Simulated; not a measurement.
# Ni2O4Ag2, r2SCAN: a self-consistent calculation at fixed positions

Program: an electronic-structure code (development build), plane waves with its own PAW datasets. The cell is a known structure type with other elements put in, at an estimated volume. It was generated, and needn't be a real material.

## Input

Lengths are in Å, energies in eV and positions fractional. Keys for the starting density, mixing and convergence are left out.

```yaml
crystal:
  lattice:
    - [1.52541673, 2.64209745, 0.0]
    - [-1.52541673, 2.64209745, 0.0]
    - [0.0, 0.0, 12.44326414]
  atoms:
    - { symbol: Ni, position: [0.0, 0.0, 0.0] }
    - { symbol: Ni, position: [0.0, 0.0, 0.5] }
    - { symbol: O, position: [0.3333, 0.3334, 0.0833] }
    - { symbol: O, position: [0.6666, 0.6667, 0.5833] }
    - { symbol: O, position: [0.3333, 0.3334, 0.4167] }
    - { symbol: O, position: [0.6667, 0.6667, 0.9167] }
    - { symbol: Ag, position: [0.3333, 0.3334, 0.25] }
    - { symbol: Ag, position: [0.6666, 0.6667, 0.75] }
kpoints:
  mp_grid: { grid: [7, 7, 2], shift: [0.0, 0.0, 0.5] }
magnetization:
  spin_polarized: false
scf:
  occupations: { method: fermi_dirac }
  lower_state_search: "off"
hamiltonian:
  pseudopotentials: { kind: paw }
  xc: r2scan
basis:
  ecutwfc: 500
```

## Result

- Free energy: -29167.5206 eV per cell, -3645.9401 eV per atom (its zero depends on the PAW datasets)
- Energy extrapolated to zero smearing: -29167.4098 eV per cell
- Valence electrons: 98
- k-points at the start of the run: 49
- Spin: not polarised

Electrons near each atom are the smooth valence density's integral over a sphere (radii in Å: Ni 1.38, O 0.95, Ag 1.40). The spheres may overlap, only waves up to 11 Å⁻¹ are summed, and the values aren't ionic charges.

| Atom | Electrons |
|---|---|
| Ni 1 | 17.75 |
| Ni 2 | 17.75 |
| O 3 | 5.61 |
| O 4 | 5.61 |
| O 5 | 5.61 |
| O 6 | 5.61 |
| Ag 7 | 18.10 |
| Ag 8 | 18.10 |

Long-wave Fourier components of the smooth valence density, as its integral over the cell times exp(-iG·r), in electrons:

| h k l | d, Å | Re | Im |
|---|---|---|---|
| 0 0 2 | 6.222 | 10.3 | 0.00 |
| 0 0 4 | 3.111 | 44.2 | 0.00 |
| 0 1 0 | 2.642 | 5.78 | 0.01 |
| 1 0 0 | 2.642 | 5.78 | 0.00 |
| 1 1 0 | 2.642 | 5.79 | 0.00 |
| 0 1 1 | 2.584 | -26.2 | 0.01 |
| 0 1 -1 | 2.584 | 26.2 | -0.01 |
| 1 0 1 | 2.584 | -26.2 | -0.01 |
| 1 0 -1 | 2.584 | 26.2 | 0.01 |
| 1 1 1 | 2.584 | 26.2 | 0.00 |
| 1 1 -1 | 2.584 | -26.2 | 0.00 |
| 0 1 2 | 2.432 | 30.8 | 0.00 |
| 0 1 -2 | 2.432 | 30.8 | 0.00 |
| 1 0 2 | 2.432 | 30.8 | 0.00 |

This state isn't known to be the ground state.
